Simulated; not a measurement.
# CoN6C6H3, PBE: a self-consistent calculation at fixed positions

Program: an electronic-structure code (development build), plane waves with its own PAW datasets. The cell is strained, with displaced atoms. It was generated, and needn't be a real material.

## Input

Lengths are in Å, energies in eV and positions fractional. Keys for the starting density, mixing and convergence are left out.

```yaml
crystal:
  lattice:
    - [6.437364, 0.017195, -0.021314]
    - [-3.203791, 5.550818, 0.003682]
    - [-0.01901, -0.007184, 5.652428]
  atoms:
    - { symbol: Co, position: [0.00259, 0.99952, 0.995274] }
    - { symbol: "N", position: [0.381137, 0.002462, 0.319013] }
    - { symbol: "N", position: [0.003307, 0.375821, 0.320265] }
    - { symbol: "N", position: [0.61618, 0.620662, 0.326107] }
    - { symbol: "N", position: [0.999506, 0.624591, 0.676137] }
    - { symbol: "N", position: [0.615994, 0.992873, 0.675732] }
    - { symbol: "N", position: [0.376564, 0.376134, 0.674188] }
    - { symbol: C, position: [0.233662, 0.99936, 0.19745] }
    - { symbol: C, position: [0.99849, 0.236178, 0.192114] }
    - { symbol: C, position: [0.765343, 0.765273, 0.198666] }
    - { symbol: C, position: [0.995705, 0.761517, 0.808654] }
    - { symbol: C, position: [0.761311, 0.990907, 0.807489] }
    - { symbol: C, position: [0.240015, 0.246445, 0.800457] }
    - { symbol: H, position: [0.501656, 0.004057, 0.499302] }
    - { symbol: H, position: [0.999794, 0.502588, 0.499881] }
    - { symbol: H, position: [0.503057, 0.505098, 0.50002] }
kpoints:
  mp_grid: { grid: [3, 3, 3], shift: [0.0, 0.5, 0.5] }
magnetization:
  spin_polarized: false
scf:
  occupations: { method: fermi_dirac }
  lower_state_search: "off"
hamiltonian:
  pseudopotentials: { kind: paw }
  xc: pbe
basis:
  ecutwfc: 420
```

## Result

- Free energy: -8978.2968 eV per cell, -561.1435 eV per atom (its zero depends on the PAW datasets)
- Energy extrapolated to zero smearing: -8978.2968 eV per cell
- Valence electrons: 74
- k-points at the start of the run: 14
- Spin: not polarised

Electrons near each atom are the smooth valence density's integral over a sphere (radii in Å: Co 1.39, N 1.02, C 1.06, H 0.66). The spheres may overlap, only waves up to 11 Å⁻¹ are summed, and the values aren't ionic charges.

| Atom | Electrons |
|---|---|
| Co 1 | 18.47 |
| N 2 | 5.41 |
| N 3 | 5.44 |
| N 4 | 5.34 |
| N 5 | 5.40 |
| N 6 | 5.32 |
| N 7 | 5.51 |
| C 8 | 4.64 |
| C 9 | 4.71 |
| C 10 | 4.47 |
| C 11 | 4.65 |
| C 12 | 4.51 |
| C 13 | 4.78 |
| H 14 | 0.73 |
| H 15 | 0.69 |
| H 16 | 0.74 |

Long-wave Fourier components of the smooth valence density, as the integral over the cell of the density times exp(-iG·r), in electrons:

| h k l | d, Å | Re | Im |
|---|---|---|---|
| 0 0 1 | 5.652 | 7.91 | 0.33 |
| 1 0 0 | 5.584 | 18.1 | -0.43 |
| 0 1 0 | 5.559 | 18.3 | 0.30 |
| 1 -1 0 | 5.558 | 18.8 | 0.01 |
| 1 0 -1 | 3.986 | 18.9 | -0.40 |
| 1 -1 -1 | 3.972 | 18.1 | -0.93 |
| 0 1 -1 | 3.969 | 19.0 | -0.16 |
| 0 1 1 | 3.959 | 18.1 | 0.17 |
| 1 0 1 | 3.958 | 18.7 | 0.21 |
| 1 -1 1 | 3.954 | 18.3 | 0.39 |
| 1 1 0 | 3.219 | -1.71 | 0.02 |
| 2 -1 0 | 3.219 | -0.94 | -0.58 |
| 1 -2 0 | 3.204 | -1.35 | -0.25 |
| 0 0 2 | 2.826 | -7.70 | 0.60 |

This state isn't known to be the ground state. Spin polarisation was switched off, and a magnetic state may lie much lower.
